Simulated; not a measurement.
# Mn2Lu4Cl8, a composed functional: a self-consistent calculation at fixed positions

Program: an electronic-structure code (development build), plane waves with its own PAW datasets. The cell is a known structure type with other elements put in, at an estimated volume. It was generated, and needn't be a real material.

## Input

Lengths are in Å, energies in eV and positions fractional. Keys for the starting density, mixing and convergence are left out.

```yaml
crystal:
  lattice:
    - [0.0, 5.812276, 5.812276]
    - [5.812276, 0.0, 5.812276]
    - [5.812276, 5.812276, 0.0]
  atoms:
    - { symbol: Mn, position: [0.0, 0.0, 0.0] }
    - { symbol: Mn, position: [0.25, 0.25, 0.25] }
    - { symbol: Lu, position: [0.625, 0.625, 0.625] }
    - { symbol: Lu, position: [0.125, 0.625, 0.625] }
    - { symbol: Lu, position: [0.625, 0.625, 0.125] }
    - { symbol: Lu, position: [0.625, 0.125, 0.625] }
    - { symbol: Cl, position: [0.373, 0.373, 0.373] }
    - { symbol: Cl, position: [0.369, 0.877, 0.877] }
    - { symbol: Cl, position: [0.373, 0.373, 0.881] }
    - { symbol: Cl, position: [0.877, 0.369, 0.877] }
    - { symbol: Cl, position: [0.881, 0.373, 0.373] }
    - { symbol: Cl, position: [0.877, 0.877, 0.877] }
    - { symbol: Cl, position: [0.373, 0.881, 0.373] }
    - { symbol: Cl, position: [0.877, 0.877, 0.369] }
kpoints:
  mp_grid: { grid: [3, 3, 3], shift: [0.0, 0.0, 0.0] }
magnetization:
  spin_polarized: false
scf:
  occupations: { method: fermi_dirac }
  lower_state_search: "off"
hamiltonian:
  pseudopotentials: { kind: paw }
  xc: { exchange: b88, correlation: pbe }
basis:
  ecutwfc: 420
```

## Result

- Free energy: -75552.7841 eV per cell, -5396.6274 eV per atom (its zero depends on the PAW datasets)
- Energy extrapolated to zero smearing: -75552.3043 eV per cell
- Valence electrons: 186
- k-points at the start of the run: 4
- Spin: not polarised

Electrons near each atom are the smooth valence density's integral over a sphere (radii in Å: Mn 1.40, Lu 1.40, Cl 1.28). The spheres may overlap, only waves up to 11 Å⁻¹ are summed, and the values aren't ionic charges.

| Atom | Electrons |
|---|---|
| Mn 1 | 14.18 |
| Mn 2 | 14.18 |
| Lu 3 | 22.67 |
| Lu 4 | 22.67 |
| Lu 5 | 22.67 |
| Lu 6 | 22.67 |
| Cl 7 | 6.22 |
| Cl 8 | 6.22 |
| Cl 9 | 6.22 |
| Cl 10 | 6.22 |
| Cl 11 | 6.22 |
| Cl 12 | 6.22 |
| Cl 13 | 6.22 |
| Cl 14 | 6.22 |

Long-wave Fourier components of the smooth valence density, as its integral over the cell times exp(-iG·r), in electrons:

| h k l | d, Å | Re | Im |
|---|---|---|---|
| 0 0 1 | 6.711 | -17.6 | 17.6 |
| 0 1 0 | 6.711 | -17.6 | 17.6 |
| 1 0 0 | 6.711 | -17.6 | 17.6 |
| 1 1 1 | 6.711 | -17.6 | -17.6 |
| 0 1 -1 | 4.110 | 24.6 | 0.00 |
| 1 0 -1 | 4.110 | 24.6 | 0.00 |
| 1 1 2 | 4.110 | 24.6 | 0.00 |
| 1 -1 0 | 4.110 | 24.6 | 0.00 |
| 1 2 1 | 4.110 | 24.6 | 0.00 |
| 2 1 1 | 4.110 | 24.6 | 0.00 |
| 0 1 2 | 3.505 | 37.6 | 37.6 |
| 0 2 1 | 3.505 | 37.6 | 37.6 |
| 1 0 2 | 3.505 | 37.6 | 37.6 |
| 1 1 -1 | 3.505 | 37.6 | -37.6 |

This state isn't known to be the ground state.
